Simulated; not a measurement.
# Pr3CaN, r2SCAN: a self-consistent calculation at fixed positions

Program: an electronic-structure code (development build), plane waves with its own PAW datasets. The cell is a known structure type with other elements put in, at an estimated volume. It was generated, and needn't be a real material.

## Input

Lengths are in Å, energies in eV and positions fractional. Keys for the starting density, mixing and convergence are left out.

```yaml
crystal:
  lattice:
    - [5.021383, 0.0, 0.0]
    - [0.0, 5.021383, 0.0]
    - [0.0, 0.0, 5.021383]
  atoms:
    - { symbol: Pr, position: [0.5, 0.5, 0.0] }
    - { symbol: Pr, position: [0.0, 0.5, 0.5] }
    - { symbol: Pr, position: [0.5, 0.0, 0.5] }
    - { symbol: Ca, position: [0.0, 0.0, 0.0] }
    - { symbol: "N", position: [0.5, 0.5, 0.5] }
kpoints:
  mp_grid: { grid: [4, 4, 4], shift: [0.5, 0.5, 0.5] }
magnetization:
  spin_polarized: false
scf:
  occupations: { method: fermi_dirac }
  lower_state_search: "off"
hamiltonian:
  pseudopotentials: { kind: paw }
  xc: r2scan
basis:
  ecutwfc: 500
```

## Result

- Free energy: -23051.4566 eV per cell, -4610.2913 eV per atom (its zero depends on the PAW datasets)
- Energy extrapolated to zero smearing: -23051.1387 eV per cell
- Valence electrons: 54
- k-points at the start of the run: 4
- Spin: not polarised

Electrons near each atom are the smooth valence density's integral over a sphere (radii in Å: Pr 1.40, Ca 1.40, N 1.02). The spheres may overlap, only waves up to 11 Å⁻¹ are summed, and the values aren't ionic charges.

| Atom | Electrons |
|---|---|
| Pr 1 | 10.50 |
| Pr 2 | 10.50 |
| Pr 3 | 10.50 |
| Ca 4 | 8.54 |
| N 5 | 4.82 |

Long-wave Fourier components of the smooth valence density, as its integral over the cell times exp(-iG·r), in electrons:

| h k l | d, Å | Re | Im |
|---|---|---|---|
| 0 0 1 | 5.021 | -5.93 | 0.00 |
| 0 1 0 | 5.021 | -5.93 | 0.00 |
| 1 0 0 | 5.021 | -5.93 | 0.00 |
| 0 1 1 | 3.551 | 3.35 | 0.00 |
| 0 1 -1 | 3.551 | 3.35 | 0.00 |
| 1 0 1 | 3.551 | 3.35 | 0.00 |
| 1 0 -1 | 3.551 | 3.35 | 0.00 |
| 1 1 0 | 3.551 | 3.35 | 0.00 |
| 1 -1 0 | 3.551 | 3.35 | 0.00 |
| 1 1 1 | 2.899 | 17.7 | 0.00 |
| 1 1 -1 | 2.899 | 17.7 | 0.00 |
| 1 -1 1 | 2.899 | 17.7 | 0.00 |
| 1 -1 -1 | 2.899 | 17.7 | 0.00 |
| 0 0 2 | 2.511 | 20.2 | 0.00 |

This state isn't known to be the ground state.
